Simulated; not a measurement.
# Sb2O2In2, r2SCAN0: a self-consistent calculation at fixed positions

Program: an electronic-structure code (development build), plane waves with its own PAW datasets. The cell is a known structure type with other elements put in, then strained and with its atoms displaced. It was generated, and needn't be a real material.

## Input

Lengths are in Å, energies in eV and positions fractional. Keys for the starting density, mixing and convergence are left out.

```yaml
crystal:
  lattice:
    - [6.309702, -0.091253, -0.120252]
    - [0.206648, 4.884336, 3.245236]
    - [-1.032221, -0.843876, 3.309214]
  atoms:
    - { symbol: Sb, position: [0.74936, 0.489409, 0.577026] }
    - { symbol: Sb, position: [0.257333, 0.46974, 0.383949] }
    - { symbol: O, position: [0.134657, 0.288049, 0.942881] }
    - { symbol: O, position: [0.898918, 0.742236, 0.077368] }
    - { symbol: In, position: [0.625455, 0.206745, 0.251632] }
    - { symbol: In, position: [0.386314, 0.82434, 0.782743] }
kpoints:
  mp_grid: { grid: [2, 2, 4], shift: [0, 0, 0] }
magnetization:
  spin_polarized: false
scf:
  occupations: { method: fermi_dirac }
hamiltonian:
  pseudopotentials: { kind: paw }
  xc: r2scan0
basis:
  ecutwfc: 500
```

## Result

The hybrid ran on the mesh above. Its free energy and density were then corrected to a 3×3×6 mesh, by adding the change that an r2SCAN run showed between the two meshes.

- Free energy: -25349.6638 eV per cell, -4224.9440 eV per atom (its zero depends on the PAW datasets)
- Valence electrons: 68
- k-points at the start of the run: 12
- Spin: not polarised

Electrons near each atom are the smooth valence density's integral over a sphere (radii in Å: Sb 1.40, O 0.95, In 1.40). The spheres may overlap, only waves up to 11 Å⁻¹ are summed, and the values aren't ionic charges.

| Atom | Electrons |
|---|---|
| Sb 1 | 13.21 |
| Sb 2 | 13.08 |
| O 3 | 5.60 |
| O 4 | 5.47 |
| In 5 | 11.72 |
| In 6 | 11.41 |

Long-wave Fourier components of the smooth valence density, as its integral over the cell times exp(-iG·r), in electrons:

| h k l | d, Å | Re | Im |
|---|---|---|---|
| 1 0 0 | 5.973 | -8.47 | -0.17 |
| 0 1 0 | 5.549 | -18.4 | -3.69 |
| 1 1 0 | 4.324 | -1.46 | 0.59 |
| 1 -1 0 | 3.848 | -8.63 | -1.44 |
| 1 0 -1 | 3.312 | 2.84 | -2.66 |
| 0 1 1 | 3.283 | 2.91 | 6.18 |
| 1 -1 -1 | 3.258 | 2.04 | 4.61 |
| 0 0 1 | 3.215 | -5.03 | -2.59 |
| 2 0 0 | 2.986 | -15.6 | 0.53 |
| 0 2 0 | 2.774 | -2.40 | 7.70 |
| 2 1 0 | 2.768 | -4.05 | 6.16 |
| 2 0 -1 | 2.657 | 23.1 | -1.15 |
| 1 2 0 | 2.636 | 10.1 | -1.50 |
| 1 1 1 | 2.604 | 17.7 | -0.13 |

This state isn't known to be the ground state.
